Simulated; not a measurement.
# EuAg2As2, PBE: a self-consistent calculation at fixed positions

Program: an electronic-structure code (development build), plane waves with its own PAW datasets. The cell is a known structure type with other elements put in, then strained and with its atoms displaced. It was generated, and needn't be a real material.

## Input

Lengths are in Å, energies in eV and positions fractional. Keys for the starting density, mixing and convergence are left out.

```yaml
crystal:
  lattice:
    - [0.025296, 4.242938, -0.067204]
    - [4.026716, 0.025296, -0.02539]
    - [2.066005, 2.239987, -6.416363]
  atoms:
    - { symbol: Eu, position: [0.959588, 0.041554, 0.963772] }
    - { symbol: Ag, position: [0.256918, 0.815687, 0.498593] }
    - { symbol: Ag, position: [0.778962, 0.281684, 0.460923] }
    - { symbol: As, position: [0.354047, 0.429444, 0.238918] }
    - { symbol: As, position: [0.624986, 0.593181, 0.709003] }
kpoints:
  mp_grid: { grid: [5, 5, 3], shift: [0.5, 0.0, 0.0] }
magnetization:
  spin_polarized: false
scf:
  occupations: { method: fermi_dirac }
  lower_state_search: "off"
hamiltonian:
  pseudopotentials: { kind: paw }
  xc: pbe
basis:
  ecutwfc: 420
```

## Result

- Free energy: -33654.4803 eV per cell, -6730.8961 eV per atom (its zero depends on the PAW datasets)
- Energy extrapolated to zero smearing: -33654.0318 eV per cell
- Valence electrons: 85
- k-points at the start of the run: 38
- Spin: not polarised

Electrons near each atom are the smooth valence density's integral over a sphere (radii in Å: Eu 1.40, Ag 1.40, As 1.40). The spheres may overlap, only waves up to 11 Å⁻¹ are summed, and the values aren't ionic charges.

| Atom | Electrons |
|---|---|
| Eu 1 | 14.65 |
| Ag 2 | 18.29 |
| Ag 3 | 18.36 |
| As 4 | 14.15 |
| As 5 | 14.23 |

Long-wave Fourier components of the smooth valence density, as its integral over the cell times exp(-iG·r), in electrons:

| h k l | d, Å | Re | Im |
|---|---|---|---|
| 0 0 1 | 6.367 | -22.2 | -1.46 |
| 1 0 1 | 4.063 | -3.85 | 1.88 |
| 1 0 0 | 3.985 | -2.04 | 1.74 |
| 0 1 1 | 3.853 | -4.29 | -0.11 |
| 0 1 0 | 3.825 | -5.98 | -2.49 |
| 0 0 2 | 3.184 | 14.3 | 4.27 |
| 1 0 2 | 3.050 | 18.0 | 11.9 |
| 1 0 -1 | 2.953 | 20.9 | -0.20 |
| 0 1 2 | 2.939 | 35.8 | 6.14 |
| 1 1 1 | 2.938 | 4.39 | 12.1 |
| 0 1 -1 | 2.903 | 19.3 | -7.11 |
| 1 -1 0 | 2.903 | 2.68 | 2.46 |
| 1 1 2 | 2.700 | 23.1 | -2.15 |
| 1 -1 1 | 2.655 | 32.2 | 14.3 |

This state isn't known to be the ground state.
